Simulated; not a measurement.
# Y4N4Br3Cd, a composed functional: a self-consistent calculation at fixed positions

Program: an electronic-structure code (development build), plane waves with its own PAW datasets. The cell is a crystal's, with a point defect. It was generated, and needn't be a real material.

## Input

Lengths are in Å, energies in eV and positions fractional. Keys for the starting density, mixing and convergence are left out.

```yaml
crystal:
  lattice:
    - [4.298993, -0.086466, 0.04628]
    - [-0.150454, 7.487001, 0.317217]
    - [0.097833, 0.385382, 9.581146]
  atoms:
    - { symbol: "Y", position: [0.012787, 0.244308, 0.060915] }
    - { symbol: "Y", position: [0.985291, 0.74003, 0.117117] }
    - { symbol: "Y", position: [0.463504, 0.000551, 0.906326] }
    - { symbol: "Y", position: [0.496466, 0.510651, 0.908322] }
    - { symbol: "N", position: [0.947648, 0.998675, 0.968841] }
    - { symbol: "N", position: [0.029685, 0.515643, 0.9603] }
    - { symbol: "N", position: [0.505255, 0.248919, 0.026715] }
    - { symbol: "N", position: [0.535877, 0.761379, 0.039195] }
    - { symbol: Br, position: [0.000331, 0.011673, 0.328046] }
    - { symbol: Cd, position: [0.002071, 0.516805, 0.344917] }
    - { symbol: Br, position: [0.468708, 0.244226, 0.640877] }
    - { symbol: Br, position: [0.48651, 0.765207, 0.658333] }
kpoints:
  mp_grid: { grid: [4, 3, 2], shift: [0.5, 0.5, 0.5] }
magnetization:
  spin_polarized: false
scf:
  occupations: { method: cold, width: 0.0352 }
  lower_state_search: "off"
hamiltonian:
  pseudopotentials: { kind: paw }
  xc: { exchange: r2scan, correlation: pbe }
total_charge: 2
basis:
  ecutwfc: 500
```

## Result

- Free energy: -33640.7678 eV per cell, -2803.3973 eV per atom (its zero depends on the PAW datasets)
- Energy extrapolated to zero smearing: -33640.7682 eV per cell
- Valence electrons: 103
- k-points at the start of the run: 12
- Spin: not polarised

Electrons near each atom are the smooth valence density's integral over a sphere (radii in Å: Y 1.40, N 1.02, Br 1.40, Cd 1.40). The spheres may overlap, only waves up to 11 Å⁻¹ are summed, and the values aren't ionic charges.

| Atom | Electrons |
|---|---|
| Y 1 | 9.32 |
| Y 2 | 9.08 |
| Y 3 | 9.11 |
| Y 4 | 9.15 |
| N 5 | 4.81 |
| N 6 | 4.85 |
| N 7 | 4.87 |
| N 8 | 4.81 |
| Br 9 | 5.95 |
| Cd 10 | 18.46 |
| Br 11 | 5.87 |
| Br 12 | 5.91 |

Long-wave Fourier components of the smooth valence density, as its integral over the cell times exp(-iG·r), in electrons:

| h k l | d, Å | Re | Im |
|---|---|---|---|
| 0 0 1 | 9.554 | 30.9 | -10.2 |
| 0 1 0 | 7.463 | -11.0 | 2.53 |
| 0 1 1 | 6.134 | 10.2 | 8.94 |
| 0 1 -1 | 5.658 | 3.59 | -11.1 |
| 0 0 2 | 4.777 | 16.7 | 11.4 |
| 1 0 0 | 4.295 | 11.6 | -1.50 |
| 0 1 2 | 4.184 | 4.09 | -17.2 |
| 1 0 1 | 3.953 | -3.85 | -33.2 |
| 1 0 -1 | 3.884 | -7.99 | 34.6 |
| 0 1 -2 | 3.880 | 3.23 | 6.18 |
| 1 -1 0 | 3.792 | -9.90 | -0.58 |
| 0 2 0 | 3.732 | 10.8 | -5.77 |
| 1 1 0 | 3.658 | -14.3 | 2.29 |
| 0 2 1 | 3.578 | -8.88 | -4.93 |

This state isn't known to be the ground state.
